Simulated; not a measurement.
# H8N4Na4, a composed functional: a self-consistent calculation at fixed positions

Program: an electronic-structure code (development build), plane waves with its own PAW datasets. The cell matches entry 1527862 of the Crystallography Open Database, at 1.020 times its volume per atom.

## Input

Lengths are in Å, energies in eV and positions fractional. Keys for the starting density, mixing and convergence are left out.

```yaml
crystal:
  lattice:
    - [-4.503927, 0.0, 4.057007]
    - [4.503927, 0.0, 4.057007]
    - [0.0, 5.262382, 4.057007]
  atoms:
    - { symbol: H, position: [0.332, 0.412, 0.886] }
    - { symbol: H, position: [0.298, 0.218, 0.114] }
    - { symbol: H, position: [0.588, 0.668, 0.114] }
    - { symbol: H, position: [0.782, 0.702, 0.886] }
    - { symbol: H, position: [0.418, 0.838, 0.614] }
    - { symbol: H, position: [0.452, 0.032, 0.386] }
    - { symbol: H, position: [0.162, 0.582, 0.386] }
    - { symbol: H, position: [0.968, 0.548, 0.614] }
    - { symbol: "N", position: [0.2365, 0.2365, 0.0] }
    - { symbol: "N", position: [0.7635, 0.7635, 0.0] }
    - { symbol: "N", position: [0.5135, 0.0135, 0.5] }
    - { symbol: "N", position: [0.9865, 0.4865, 0.5] }
    - { symbol: Na, position: [0.8548, 0.8548, 0.2904] }
    - { symbol: Na, position: [0.1452, 0.1452, 0.7096] }
    - { symbol: Na, position: [0.8952, 0.3952, 0.2096] }
    - { symbol: Na, position: [0.6048, 0.1048, 0.7904] }
kpoints:
  mp_grid: { grid: [4, 4, 4], shift: [0.0, 0.0, 0.5] }
magnetization:
  spin_polarized: false
scf:
  occupations: { method: fermi_dirac }
  lower_state_search: "off"
hamiltonian:
  pseudopotentials: { kind: paw }
  xc:
    exchange: { pbe: { weight: 1.0, kappa: 0.719, mu: 0.2345 } }
    correlation: pbe
basis:
  ecutwfc: 420
```

## Result

- Free energy: -7619.7199 eV per cell, -476.2325 eV per atom (its zero depends on the PAW datasets)
- Energy extrapolated to zero smearing: -7619.7199 eV per cell
- Valence electrons: 64
- k-points at the start of the run: 15
- Spin: not polarised

Electrons near each atom are the smooth valence density's integral over a sphere (radii in Å: H 0.66, N 1.02, Na 1.40). The spheres may overlap, only waves up to 11 Å⁻¹ are summed, and the values aren't ionic charges.

| Atom | Electrons |
|---|---|
| H 1 | 1.12 |
| H 2 | 1.12 |
| H 3 | 1.12 |
| H 4 | 1.12 |
| H 5 | 1.12 |
| H 6 | 1.12 |
| H 7 | 1.12 |
| H 8 | 1.12 |
| N 9 | 5.39 |
| N 10 | 5.39 |
| N 11 | 5.39 |
| N 12 | 5.39 |
| Na 13 | 8.35 |
| Na 14 | 8.35 |
| Na 15 | 8.35 |
| Na 16 | 8.35 |

Long-wave Fourier components of the smooth valence density, as its integral over the cell times exp(-iG·r), in electrons:

| h k l | d, Å | Re | Im |
|---|---|---|---|
| 0 1 0 | 5.231 | 9.18 | -9.18 |
| 0 1 1 | 5.231 | 9.18 | 9.18 |
| 1 0 0 | 5.231 | 9.18 | 9.18 |
| 1 0 1 | 5.231 | 9.18 | -9.18 |
| 1 -1 1 | 3.422 | 12.3 | 0.00 |
| 1 -1 -1 | 3.422 | 12.3 | 0.00 |
| 1 1 0 | 3.213 | -24.6 | 0.00 |
| 1 1 2 | 3.213 | -24.6 | 0.00 |
| 0 1 2 | 3.032 | -11.8 | 11.8 |
| 0 1 -1 | 3.032 | -11.8 | -11.8 |
| 1 0 2 | 3.032 | -11.8 | -11.8 |
| 1 0 -1 | 3.032 | -11.8 | 11.8 |
| 0 2 1 | 3.014 | 9.83 | 0.00 |
| 2 0 1 | 3.014 | 9.83 | 0.00 |

This state isn't known to be the ground state.
